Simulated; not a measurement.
# C2H4, RPBE: a self-consistent calculation at fixed positions

Program: an electronic-structure code (development build), plane waves with its own PAW datasets. The system is an isolated atom, molecule or cluster in a periodic box.

## Input

Lengths are in Å, energies in eV and positions fractional. Keys for the starting density, mixing and convergence are left out.

```yaml
crystal:
  lattice:
    - [10.778861, 0.0, 0.0]
    - [0.0, 11.588688, 0.0]
    - [0.0, 0.0, 10.336518]
  atoms:
    - { symbol: C, position: [0.514352844, 0.566360175, 0.51233271] }
    - { symbol: C, position: [0.502052124, 0.442069836, 0.476526567] }
    - { symbol: H, position: [0.585462175, 0.582418587, 0.567722342] }
    - { symbol: H, position: [0.446619312, 0.614430418, 0.496898529] }
    - { symbol: H, position: [0.414537825, 0.422154322, 0.432277658] }
    - { symbol: H, position: [0.574399601, 0.385569582, 0.496804494] }
kpoints:
  mp_grid: { grid: [1, 1, 1], shift: [0.0, 0.0, 0.0] }
magnetization:
  spin_polarized: false
scf:
  occupations: { method: fermi_dirac }
  lower_state_search: "off"
hamiltonian:
  pseudopotentials: { kind: paw }
  xc: rpbe
basis:
  ecutwfc: 420
```

## Result

- Free energy: -567.1904 eV per cell, -94.5317 eV per atom (its zero depends on the PAW datasets)
- Energy extrapolated to zero smearing: -567.1904 eV per cell
- Valence electrons: 12
- k-points at the start of the run: 1
- Spin: not polarised

Electrons near each atom are the smooth valence density's integral over a sphere (radii in Å: C 1.06, H 0.66). The spheres may overlap, only waves up to 11 Å⁻¹ are summed, and the values aren't ionic charges.

| Atom | Electrons |
|---|---|
| C 1 | 4.58 |
| C 2 | 4.33 |
| H 3 | 1.03 |
| H 4 | 1.10 |
| H 5 | 0.89 |
| H 6 | 0.93 |

Long-wave Fourier components of the smooth valence density, as its integral over the cell times exp(-iG·r), in electrons:

| h k l | d, Å | Re | Im |
|---|---|---|---|
| 0 1 0 | 11.589 | -10.3 | 0.22 |
| 1 0 0 | 10.779 | -11.1 | 0.52 |
| 0 0 1 | 10.336 | -11.2 | -0.32 |
| 1 1 0 | 7.893 | 9.44 | -0.67 |
| 1 -1 0 | 7.893 | 9.70 | -0.21 |
| 0 1 1 | 7.714 | 9.00 | 0.06 |
| 0 1 -1 | 7.714 | 10.3 | -0.51 |
| 1 0 1 | 7.460 | 10.1 | -0.19 |
| 1 0 -1 | 7.460 | 10.7 | -0.79 |
| 1 1 1 | 6.273 | -8.02 | 0.35 |
| 1 1 -1 | 6.273 | -9.75 | 0.94 |
| 1 -1 1 | 6.273 | -9.36 | -0.06 |
| 1 -1 -1 | 6.273 | -8.76 | 0.43 |
| 0 2 0 | 5.794 | 6.18 | -0.31 |

This state isn't known to be the ground state.
